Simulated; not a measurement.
# La2S2O5Ti2, PBE: a self-consistent calculation at fixed positions

Program: an electronic-structure code (development build), plane waves with its own PAW datasets. The cell is a known structure type with other elements put in, then strained and with its atoms displaced. It was generated, and needn't be a real material.

## Input

Lengths are in Å, energies in eV and positions fractional. Keys for the starting density, mixing and convergence are left out.

```yaml
crystal:
  lattice:
    - [-0.007053, 3.574962, -0.07134]
    - [3.608243, -0.007053, -0.030511]
    - [1.892712, 1.999342, -11.849315]
  atoms:
    - { symbol: La, position: [0.177847, 0.163703, 0.671094] }
    - { symbol: La, position: [0.821079, 0.821709, 0.339644] }
    - { symbol: S, position: [0.693677, 0.707676, 0.592655] }
    - { symbol: S, position: [0.289777, 0.30325, 0.406841] }
    - { symbol: O, position: [0.094984, 0.583881, 0.803526] }
    - { symbol: O, position: [0.61079, 0.090829, 0.804181] }
    - { symbol: O, position: [0.909186, 0.401733, 0.195407] }
    - { symbol: O, position: [0.406727, 0.900247, 0.196324] }
    - { symbol: Ti, position: [0.580139, 0.58496, 0.839871] }
    - { symbol: Ti, position: [0.420007, 0.417546, 0.157747] }
    - { symbol: O, position: [0.494191, 0.492901, 0.00042] }
kpoints:
  mp_grid: { grid: [5, 5, 2], shift: [0.0, 0.5, 0.5] }
magnetization:
  spin_polarized: false
scf:
  occupations: { method: fermi_dirac }
  lower_state_search: "off"
hamiltonian:
  pseudopotentials: { kind: paw }
  xc: pbe
basis:
  ecutwfc: 420
```

## Result

- Free energy: -22156.6546 eV per cell, -2014.2413 eV per atom (its zero depends on the PAW datasets)
- Energy extrapolated to zero smearing: -22156.6544 eV per cell
- Valence electrons: 88
- k-points at the start of the run: 25
- Spin: not polarised

Electrons near each atom are the smooth valence density's integral over a sphere (radii in Å: La 1.40, S 1.32, O 0.95, Ti 1.40). The spheres may overlap, only waves up to 11 Å⁻¹ are summed, and the values aren't ionic charges.

| Atom | Electrons |
|---|---|
| La 1 | 8.59 |
| La 2 | 8.54 |
| S 3 | 5.65 |
| S 4 | 5.69 |
| O 5 | 5.89 |
| O 6 | 5.88 |
| O 7 | 5.86 |
| O 8 | 5.85 |
| Ti 9 | 12.66 |
| Ti 10 | 12.66 |
| O 11 | 5.68 |

Long-wave Fourier components of the smooth valence density, as its integral over the cell times exp(-iG·r), in electrons:

| h k l | d, Å | Re | Im |
|---|---|---|---|
| 0 0 1 | 11.790 | 6.39 | 0.39 |
| 0 0 2 | 5.895 | -24.3 | 0.33 |
| 0 0 3 | 3.930 | -15.9 | -1.65 |
| 0 1 1 | 3.575 | -15.7 | -0.23 |
| 0 1 0 | 3.558 | -16.1 | 0.05 |
| 1 0 1 | 3.553 | -15.5 | -0.16 |
| 1 0 0 | 3.513 | -16.1 | 0.05 |
| 1 0 2 | 3.301 | -11.1 | 0.58 |
| 0 1 2 | 3.300 | -10.7 | -0.09 |
| 0 1 -1 | 3.259 | -10.1 | -1.10 |
| 1 0 -1 | 3.207 | -9.50 | -0.36 |
| 0 0 4 | 2.948 | -8.81 | 0.27 |
| 1 0 3 | 2.902 | 5.04 | -1.02 |
| 0 1 3 | 2.889 | 5.22 | 0.21 |

This state isn't known to be the ground state.
